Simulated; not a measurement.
# Si8Re4, PBE: a self-consistent calculation at fixed positions

Program: an electronic-structure code (development build), plane waves with its own PAW datasets. The cell is strained, with displaced atoms. It was generated, and needn't be a real material.

## Input

Lengths are in Å, energies in eV and positions fractional. Keys for the starting density, mixing and convergence are left out.

```yaml
crystal:
  lattice:
    - [-1.48043, 4.680022, 3.78309]
    - [6.129378, 0.051614, 0.021198]
    - [1.532307, 1.483175, -3.667556]
  atoms:
    - { symbol: Si, position: [0.17276, 0.161712, 0.493489] }
    - { symbol: Si, position: [0.148856, 0.666869, 0.456436] }
    - { symbol: Si, position: [0.659181, 0.181712, 0.969583] }
    - { symbol: Si, position: [0.679427, 0.666065, 0.981609] }
    - { symbol: Si, position: [0.327188, 0.319042, 0.013027] }
    - { symbol: Si, position: [0.328808, 0.827746, 0.011041] }
    - { symbol: Si, position: [0.827554, 0.339215, 0.491484] }
    - { symbol: Si, position: [0.826936, 0.830781, 0.492001] }
    - { symbol: Re, position: [0.993313, 0.994032, 0.013099] }
    - { symbol: Re, position: [0.005632, 0.496553, 0.98587] }
    - { symbol: Re, position: [0.505042, 0.97544, 0.509784] }
    - { symbol: Re, position: [0.490623, 0.494811, 0.487237] }
kpoints:
  mp_grid: { grid: [3, 3, 5], shift: [0.0, 0.5, 0.5] }
magnetization:
  spin_polarized: false
scf:
  occupations: { method: fermi_dirac }
  lower_state_search: "off"
hamiltonian:
  pseudopotentials: { kind: paw }
  xc: pbe
basis:
  ecutwfc: 420
```

## Result

- Free energy: -48557.1942 eV per cell, -4046.4329 eV per atom (its zero depends on the PAW datasets)
- Energy extrapolated to zero smearing: -48557.1091 eV per cell
- Valence electrons: 92
- k-points at the start of the run: 23
- Spin: not polarised

Electrons near each atom are the smooth valence density's integral over a sphere (radii in Å: Si 1.40, Re 1.40). The spheres may overlap, only waves up to 11 Å⁻¹ are summed, and the values aren't ionic charges.

| Atom | Electrons |
|---|---|
| Si 1 | 4.37 |
| Si 2 | 4.56 |
| Si 3 | 4.39 |
| Si 4 | 4.51 |
| Si 5 | 4.38 |
| Si 6 | 4.43 |
| Si 7 | 4.35 |
| Si 8 | 4.47 |
| Re 9 | 14.49 |
| Re 10 | 14.50 |
| Re 11 | 14.44 |
| Re 12 | 14.47 |

Long-wave Fourier components of the smooth valence density, as the integral over the cell of the density times exp(-iG·r), in electrons:

| h k l | d, Å | Re | Im |
|---|---|---|---|
| 1 0 0 | 5.764 | 0.24 | -0.09 |
| 0 1 0 | 5.675 | -0.30 | 1.68 |
| 1 -1 0 | 4.309 | 0.23 | 1.96 |
| 1 -1 -1 | 3.831 | -0.03 | 1.34 |
| 1 1 0 | 3.823 | -0.42 | 0.66 |
| 0 0 1 | 3.781 | -0.01 | -0.62 |
| 0 1 1 | 3.719 | 0.41 | -1.26 |
| 1 0 -1 | 3.700 | 34.1 | 0.41 |
| 2 0 0 | 2.882 | 27.6 | 0.36 |
| 0 2 0 | 2.838 | 26.9 | 3.85 |
| 2 -1 -1 | 2.838 | 0.45 | 3.88 |
| 1 -2 -1 | 2.825 | 26.6 | -3.53 |
| 1 0 1 | 2.806 | 26.7 | -0.02 |
| 0 1 -1 | 2.777 | -0.14 | -0.73 |

This state isn't known to be the ground state.
